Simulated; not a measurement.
# Cu8Ba2S6, a composed functional: a self-consistent calculation at fixed positions

Program: an electronic-structure code (development build), plane waves with its own PAW datasets. The cell is strained, with displaced atoms. It was generated, and needn't be a real material.

## Input

Lengths are in Å, energies in eV and positions fractional. Keys for the starting density, mixing and convergence are left out.

```yaml
crystal:
  lattice:
    - [3.883444, 0.061544, -0.033669]
    - [1.836603, -6.915199, -0.147169]
    - [0.086058, -0.195041, -10.720917]
  atoms:
    - { symbol: Cu, position: [0.050332, 0.789366, 0.469353] }
    - { symbol: Cu, position: [0.892629, 0.213956, 0.977992] }
    - { symbol: Cu, position: [0.883562, 0.226788, 0.535428] }
    - { symbol: Cu, position: [0.118349, 0.768442, 0.050258] }
    - { symbol: Ba, position: [0.218719, 0.533206, 0.73404] }
    - { symbol: Ba, position: [0.709406, 0.48852, 0.23876] }
    - { symbol: S, position: [0.022367, 0.8601, 0.250194] }
    - { symbol: S, position: [0.903838, 0.114722, 0.743629] }
    - { symbol: S, position: [0.639276, 0.716751, 0.532359] }
    - { symbol: S, position: [0.400451, 0.292754, 0.063206] }
    - { symbol: S, position: [0.401125, 0.286396, 0.432481] }
    - { symbol: S, position: [0.675003, 0.67513, 0.957899] }
    - { symbol: Cu, position: [0.478914, 0.004021, 0.633808] }
    - { symbol: Cu, position: [0.494547, 0.003178, 0.125148] }
    - { symbol: Cu, position: [0.515407, 0.001218, 0.368973] }
    - { symbol: Cu, position: [0.496578, 0.004038, 0.851487] }
kpoints:
  mp_grid: { grid: [5, 3, 2], shift: [0.5, 0.0, 0.5] }
magnetization:
  spin_polarized: false
scf:
  occupations: { method: fermi_dirac }
  lower_state_search: "off"
hamiltonian:
  pseudopotentials: { kind: paw }
  xc: { exchange: r2scan, correlation: pbe }
basis:
  ecutwfc: 500
```

## Result

- Free energy: -70418.7942 eV per cell, -4401.1746 eV per atom (its zero depends on the PAW datasets)
- Energy extrapolated to zero smearing: -70418.7939 eV per cell
- Valence electrons: 208
- k-points at the start of the run: 15
- Spin: not polarised

Electrons near each atom are the smooth valence density's integral over a sphere (radii in Å: Cu 1.40, Ba 1.40, S 1.32). The spheres may overlap, only waves up to 11 Å⁻¹ are summed, and the values aren't ionic charges.

| Atom | Electrons |
|---|---|
| Cu 1 | 19.20 |
| Cu 2 | 18.68 |
| Cu 3 | 18.78 |
| Cu 4 | 18.77 |
| Ba 5 | 7.34 |
| Ba 6 | 7.43 |
| S 7 | 5.54 |
| S 8 | 5.54 |
| S 9 | 5.91 |
| S 10 | 5.77 |
| S 11 | 5.67 |
| S 12 | 5.46 |
| Cu 13 | 18.68 |
| Cu 14 | 18.73 |
| Cu 15 | 18.79 |
| Cu 16 | 18.55 |

Long-wave Fourier components of the smooth valence density, as its integral over the cell times exp(-iG·r), in electrons:

| h k l | d, Å | Re | Im |
|---|---|---|---|
| 0 0 1 | 10.714 | -1.61 | -2.65 |
| 0 1 0 | 6.940 | 70.5 | -0.16 |
| 0 1 1 | 5.927 | 11.3 | 1.70 |
| 0 1 -1 | 5.728 | -17.1 | -3.23 |
| 0 0 2 | 5.357 | 46.2 | -9.13 |
| 0 1 2 | 4.319 | 5.16 | -0.97 |
| 0 1 -2 | 4.166 | 3.63 | -2.50 |
| 1 0 0 | 3.769 | -16.0 | 6.79 |
| 1 1 0 | 3.708 | -17.3 | 6.80 |
| 0 0 3 | 3.571 | -2.11 | -13.5 |
| 1 0 1 | 3.563 | -3.99 | -6.08 |
| 1 0 -1 | 3.548 | 0.04 | -3.98 |
| 1 1 1 | 3.534 | 13.6 | -7.05 |
| 1 1 -1 | 3.475 | -5.13 | -0.82 |

This state isn't known to be the ground state.
